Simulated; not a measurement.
# Ge16Sc8, a composed functional: a self-consistent calculation at fixed positions

Program: an electronic-structure code (development build), plane waves with its own PAW datasets. The cell is a crystal's, with a point defect. It was generated, and needn't be a real material.

## Input

Lengths are in Å, energies in eV and positions fractional. Keys for the starting density, mixing and convergence are left out.

```yaml
crystal:
  lattice:
    - [6.643655, 0.073949, -0.076339]
    - [0.080466, 7.017479, 0.093749]
    - [-0.103286, 0.116568, 8.653979]
  atoms:
    - { symbol: Ge, position: [0.849175, 0.101962, 0.063661] }
    - { symbol: Ge, position: [0.879901, 0.626303, 0.028744] }
    - { symbol: Ge, position: [0.626614, 0.369233, 0.536691] }
    - { symbol: Ge, position: [0.614096, 0.893498, 0.538201] }
    - { symbol: Ge, position: [0.376963, 0.126142, 0.463779] }
    - { symbol: Ge, position: [0.360561, 0.645186, 0.467619] }
    - { symbol: Ge, position: [0.125813, 0.38432, 0.947715] }
    - { symbol: Ge, position: [0.150982, 0.875982, 0.975933] }
    - { symbol: Sc, position: [0.260838, 0.111876, 0.18931] }
    - { symbol: Sc, position: [0.25323, 0.623148, 0.174355] }
    - { symbol: Sc, position: [0.244718, 0.36495, 0.674963] }
    - { symbol: Sc, position: [0.258369, 0.895101, 0.652306] }
    - { symbol: Sc, position: [0.733047, 0.121065, 0.313121] }
    - { symbol: Sc, position: [0.731636, 0.63867, 0.340132] }
    - { symbol: Ge, position: [0.798797, 0.41264, 0.835543] }
    - { symbol: Sc, position: [0.754107, 0.865656, 0.813838] }
    - { symbol: Ge, position: [0.930372, 0.110531, 0.641472] }
    - { symbol: Ge, position: [0.939631, 0.615367, 0.622657] }
    - { symbol: Ge, position: [0.588296, 0.365145, 0.143055] }
    - { symbol: Ge, position: [0.588739, 0.870924, 0.137813] }
    - { symbol: Ge, position: [0.434515, 0.135811, 0.878471] }
    - { symbol: Ge, position: [0.465101, 0.646685, 0.884925] }
    - { symbol: Ge, position: [0.06677, 0.367922, 0.384641] }
    - { symbol: Sc, position: [0.03569, 0.872144, 0.363048] }
kpoints:
  mp_grid: { grid: [3, 3, 2], shift: [0.5, 0.0, 0.5] }
magnetization:
  spin_polarized: false
scf:
  occupations: { method: fermi_dirac, width: 0.0721 }
  lower_state_search: "off"
hamiltonian:
  pseudopotentials: { kind: paw }
  xc: { exchange: r2scan, correlation: pbe }
basis:
  ecutwfc: 500
```

## Result

- Free energy: -85958.1040 eV per cell, -3581.5877 eV per atom (its zero depends on the PAW datasets)
- Energy extrapolated to zero smearing: -85957.9762 eV per cell
- Valence electrons: 312
- k-points at the start of the run: 9
- Spin: not polarised

Electrons near each atom are the smooth valence density's integral over a sphere (radii in Å: Ge 1.40, Sc 1.40). The spheres may overlap, only waves up to 11 Å⁻¹ are summed, and the values aren't ionic charges.

| Atom | Electrons |
|---|---|
| Ge 1 | 13.29 |
| Ge 2 | 13.33 |
| Ge 3 | 13.10 |
| Ge 4 | 13.48 |
| Ge 5 | 13.61 |
| Ge 6 | 13.37 |
| Ge 7 | 13.26 |
| Ge 8 | 13.22 |
| Sc 9 | 9.77 |
| Sc 10 | 9.79 |
| Sc 11 | 9.89 |
| Sc 12 | 9.95 |
| Sc 13 | 10.21 |
| Sc 14 | 9.93 |
| Ge 15 | 13.17 |
| Sc 16 | 9.92 |
| Ge 17 | 13.05 |
| Ge 18 | 13.11 |
| Ge 19 | 13.08 |
| Ge 20 | 13.22 |
| Ge 21 | 12.93 |
| Ge 22 | 12.95 |
| Ge 23 | 12.97 |
| Sc 24 | 9.79 |

Long-wave Fourier components of the smooth valence density, as its integral over the cell times exp(-iG·r), in electrons:

| h k l | d, Å | Re | Im |
|---|---|---|---|
| 0 0 1 | 8.650 | 0.46 | 1.43 |
| 0 1 0 | 7.014 | 0.73 | 0.00 |
| 1 0 0 | 6.641 | -3.28 | 9.33 |
| 0 1 1 | 5.522 | -2.34 | -2.34 |
| 0 1 -1 | 5.377 | -2.59 | 10.3 |
| 1 0 -1 | 5.329 | 5.69 | -2.84 |
| 1 0 1 | 5.208 | 9.09 | 12.3 |
| 1 1 0 | 4.879 | -11.8 | -4.49 |
| 1 -1 0 | 4.768 | -8.88 | 0.58 |
| 0 0 2 | 4.325 | 37.2 | -3.12 |
| 1 1 1 | 4.252 | 11.8 | -8.58 |
| 1 1 -1 | 4.247 | -6.00 | 6.03 |
| 1 -1 -1 | 4.240 | -3.27 | -3.26 |
| 1 -1 1 | 4.114 | 3.46 | -3.63 |

This state isn't known to be the ground state.
